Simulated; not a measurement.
# H4S8Ga, r2SCAN: a self-consistent calculation at fixed positions

Program: an electronic-structure code (development build), plane waves with its own PAW datasets. The cell is a known structure type with other elements put in, at an estimated volume. It was generated, and needn't be a real material.

## Input

Lengths are in Å, energies in eV and positions fractional. Keys for the starting density, mixing and convergence are left out.

```yaml
crystal:
  lattice:
    - [0.0, 4.600949, 4.600949]
    - [4.600949, 0.0, 4.600949]
    - [4.600949, 4.600949, 0.0]
  atoms:
    - { symbol: H, position: [0.39925, 0.39925, 0.39925] }
    - { symbol: H, position: [0.80225, 0.39925, 0.39925] }
    - { symbol: H, position: [0.39925, 0.39925, 0.80225] }
    - { symbol: H, position: [0.39925, 0.80225, 0.39925] }
    - { symbol: S, position: [0.63624, 0.63624, 0.63624] }
    - { symbol: S, position: [0.09128, 0.63624, 0.63624] }
    - { symbol: S, position: [0.63624, 0.63624, 0.09128] }
    - { symbol: S, position: [0.63624, 0.09128, 0.63624] }
    - { symbol: S, position: [0.13655, 0.13655, 0.13655] }
    - { symbol: S, position: [0.59035, 0.13655, 0.13655] }
    - { symbol: S, position: [0.13655, 0.13655, 0.59035] }
    - { symbol: S, position: [0.13655, 0.59035, 0.13655] }
    - { symbol: Ga, position: [0.0, 0.0, 0.0] }
kpoints:
  mp_grid: { grid: [4, 4, 4], shift: [0.0, 0.0, 0.0] }
magnetization:
  spin_polarized: false
scf:
  occupations: { method: gaussian, width: 0.1437 }
  lower_state_search: "off"
hamiltonian:
  pseudopotentials: { kind: paw }
  xc: r2scan
basis:
  ecutwfc: 500
```

## Result

- Free energy: -11086.2283 eV per cell, -852.7868 eV per atom (its zero depends on the PAW datasets)
- Energy extrapolated to zero smearing: -11086.1800 eV per cell
- Valence electrons: 65
- k-points at the start of the run: 8
- Spin: not polarised

Electrons near each atom are the smooth valence density's integral over a sphere (radii in Å: H 0.66, S 1.32, Ga 1.40). The spheres may overlap, only waves up to 11 Å⁻¹ are summed, and the values aren't ionic charges.

| Atom | Electrons |
|---|---|
| H 1 | 0.41 |
| H 2 | 0.41 |
| H 3 | 0.41 |
| H 4 | 0.41 |
| S 5 | 4.84 |
| S 6 | 4.84 |
| S 7 | 4.84 |
| S 8 | 4.84 |
| S 9 | 5.14 |
| S 10 | 5.14 |
| S 11 | 5.14 |
| S 12 | 5.14 |
| Ga 13 | 12.79 |

Long-wave Fourier components of the smooth valence density, as its integral over the cell times exp(-iG·r), in electrons:

| h k l | d, Å | Re | Im |
|---|---|---|---|
| 0 0 1 | 5.313 | 9.57 | -0.77 |
| 0 1 0 | 5.313 | 9.57 | -0.77 |
| 1 0 0 | 5.313 | 9.57 | -0.77 |
| 1 1 1 | 5.313 | 9.57 | 0.77 |
| 0 1 1 | 4.601 | 7.03 | 0.00 |
| 1 0 1 | 4.601 | 7.03 | 0.00 |
| 1 1 0 | 4.601 | 7.03 | 0.00 |
| 0 1 -1 | 3.253 | 10.0 | 0.00 |
| 1 0 -1 | 3.253 | 10.0 | 0.00 |
| 1 1 2 | 3.253 | 10.0 | 0.00 |
| 1 -1 0 | 3.253 | 10.0 | 0.00 |
| 1 2 1 | 3.253 | 10.0 | 0.00 |
| 2 1 1 | 3.253 | 10.0 | 0.00 |
| 0 1 2 | 2.775 | 8.98 | -0.74 |

This state isn't known to be the ground state.
